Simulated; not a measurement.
# Ag2Pd, BLYP: a self-consistent calculation at fixed positions

Program: an electronic-structure code (development build), plane waves with its own PAW datasets. The cell is a known structure type with other elements put in, at an estimated volume. It was generated, and needn't be a real material.

## Input

Lengths are in Å, energies in eV and positions fractional. Keys for the starting density, mixing and convergence are left out.

```yaml
crystal:
  lattice:
    - [0.0, 3.55306106, 0.0]
    - [3.55306106, 0.0, 0.0]
    - [1.77653053, 1.77653053, -4.55823033]
  atoms:
    - { symbol: Ag, position: [0.333, 0.333, 0.334] }
    - { symbol: Ag, position: [0.667, 0.667, 0.666] }
    - { symbol: Pd, position: [0.0, 0.0, 0.0] }
kpoints:
  mp_grid: { grid: [5, 5, 4], shift: [0.0, 0.0, 0.5] }
magnetization:
  spin_polarized: false
scf:
  occupations: { method: fermi_dirac }
  lower_state_search: "off"
hamiltonian:
  pseudopotentials: { kind: paw }
  xc: blyp
basis:
  ecutwfc: 420
```

## Result

- Free energy: -22199.2028 eV per cell, -7399.7343 eV per atom (its zero depends on the PAW datasets)
- Energy extrapolated to zero smearing: -22199.1912 eV per cell
- Valence electrons: 56
- k-points at the start of the run: 30
- Spin: not polarised

Electrons near each atom are the smooth valence density's integral over a sphere (radii in Å: Ag 1.40, Pd 1.40). The spheres may overlap, only waves up to 11 Å⁻¹ are summed, and the values aren't ionic charges.

| Atom | Electrons |
|---|---|
| Ag 1 | 17.99 |
| Ag 2 | 17.99 |
| Pd 3 | 17.09 |

Long-wave Fourier components of the smooth valence density, as its integral over the cell times exp(-iG·r), in electrons:

| h k l | d, Å | Re | Im |
|---|---|---|---|
| 0 0 1 | 4.558 | -1.03 | 0.00 |
| 0 1 0 | 3.311 | -0.90 | 0.00 |
| 0 1 1 | 3.311 | -0.90 | 0.00 |
| 1 0 0 | 3.311 | -0.90 | 0.00 |
| 1 0 1 | 3.311 | -0.90 | 0.00 |
| 1 1 1 | 2.512 | 31.7 | 0.00 |
| 1 -1 0 | 2.512 | 31.7 | 0.00 |
| 0 1 2 | 2.309 | 29.0 | 0.00 |
| 0 1 -1 | 2.309 | 29.0 | 0.00 |
| 1 0 2 | 2.309 | 29.0 | 0.00 |
| 1 0 -1 | 2.309 | 29.0 | 0.00 |
| 0 0 2 | 2.279 | -0.82 | 0.00 |
| 1 1 0 | 2.200 | -1.04 | 0.00 |
| 1 1 2 | 2.200 | -1.03 | 0.00 |

This state isn't known to be the ground state.
